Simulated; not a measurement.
# Ge2Ni2Pr, r2SCAN: a self-consistent calculation at fixed positions

Program: an electronic-structure code (development build), plane waves with its own PAW datasets. The cell matches entry 1526936 of the Crystallography Open Database, at 0.991 times its volume per atom.

## Input

Lengths are in Å, energies in eV and positions fractional. Keys for the starting density, mixing and convergence are left out.

```yaml
crystal:
  lattice:
    - [-2.05855731, 2.05855731, 4.89966547]
    - [2.05855731, -2.05855731, 4.89966547]
    - [2.05855731, 2.05855731, -4.89966547]
  atoms:
    - { symbol: Ge, position: [0.369, 0.369, 0.0] }
    - { symbol: Ge, position: [0.631, 0.631, 0.0] }
    - { symbol: Ni, position: [0.25, 0.75, 0.5] }
    - { symbol: Ni, position: [0.75, 0.25, 0.5] }
    - { symbol: Pr, position: [0.0, 0.0, 0.0] }
kpoints:
  mp_grid: { grid: [5, 5, 6], shift: [0.5, 0.5, 0.0] }
magnetization:
  spin_polarized: true
scf:
  occupations: { method: fermi_dirac }
hamiltonian:
  pseudopotentials: { kind: paw }
  xc: r2scan
basis:
  ecutwfc: 500
```

## Result

- Free energy: -27248.6252 eV per cell, -5449.7250 eV per atom (its zero depends on the PAW datasets)
- Energy extrapolated to zero smearing: -27248.5533 eV per cell
- Valence electrons: 77
- k-points at the start of the run: 48
- Spin: collinear
- Total spin moment of the cell: about 2.3 μB

Electrons near each atom are the smooth valence density's integral over a sphere (radii in Å: Ge 1.40, Ni 1.38, Pr 1.40). The spheres may overlap, only waves up to 11 Å⁻¹ are summed, and the values aren't ionic charges. The spin moments are the program's own, from other spheres that don't overlap.

| Atom | Electrons | Spin moment, μB |
|---|---|---|
| Ge 1 | 13.32 | 0.00 |
| Ge 2 | 13.32 | 0.00 |
| Ni 3 | 17.86 | 0.03 |
| Ni 4 | 17.86 | 0.03 |
| Pr 5 | 10.54 | 2.13 |

Long-wave Fourier components of the smooth valence density, as its integral over the cell times exp(-iG·r), in electrons:

| h k l | d, Å | Re | Im |
|---|---|---|---|
| 1 1 -1 | 4.900 | -24.8 | 0.00 |
| 0 1 0 | 3.796 | -7.42 | 0.00 |
| 0 1 -1 | 3.796 | -7.42 | 0.00 |
| 1 0 0 | 3.796 | -7.42 | 0.00 |
| 1 0 -1 | 3.796 | -7.42 | 0.00 |
| 0 0 1 | 2.911 | -2.56 | 0.00 |
| 1 -1 0 | 2.911 | -2.56 | 0.00 |
| 1 2 -2 | 2.559 | 18.1 | 0.00 |
| 1 2 -1 | 2.559 | 18.1 | 0.00 |
| 2 1 -2 | 2.559 | 18.1 | 0.00 |
| 2 1 -1 | 2.559 | 18.1 | 0.00 |
| 0 2 -1 | 2.503 | 27.6 | 0.00 |
| 1 1 0 | 2.503 | 27.6 | 0.00 |
| 1 1 -2 | 2.503 | 27.6 | 0.00 |

This state isn't known to be the ground state. An open f shell has many self-consistent states, and a run often ends in a higher one.
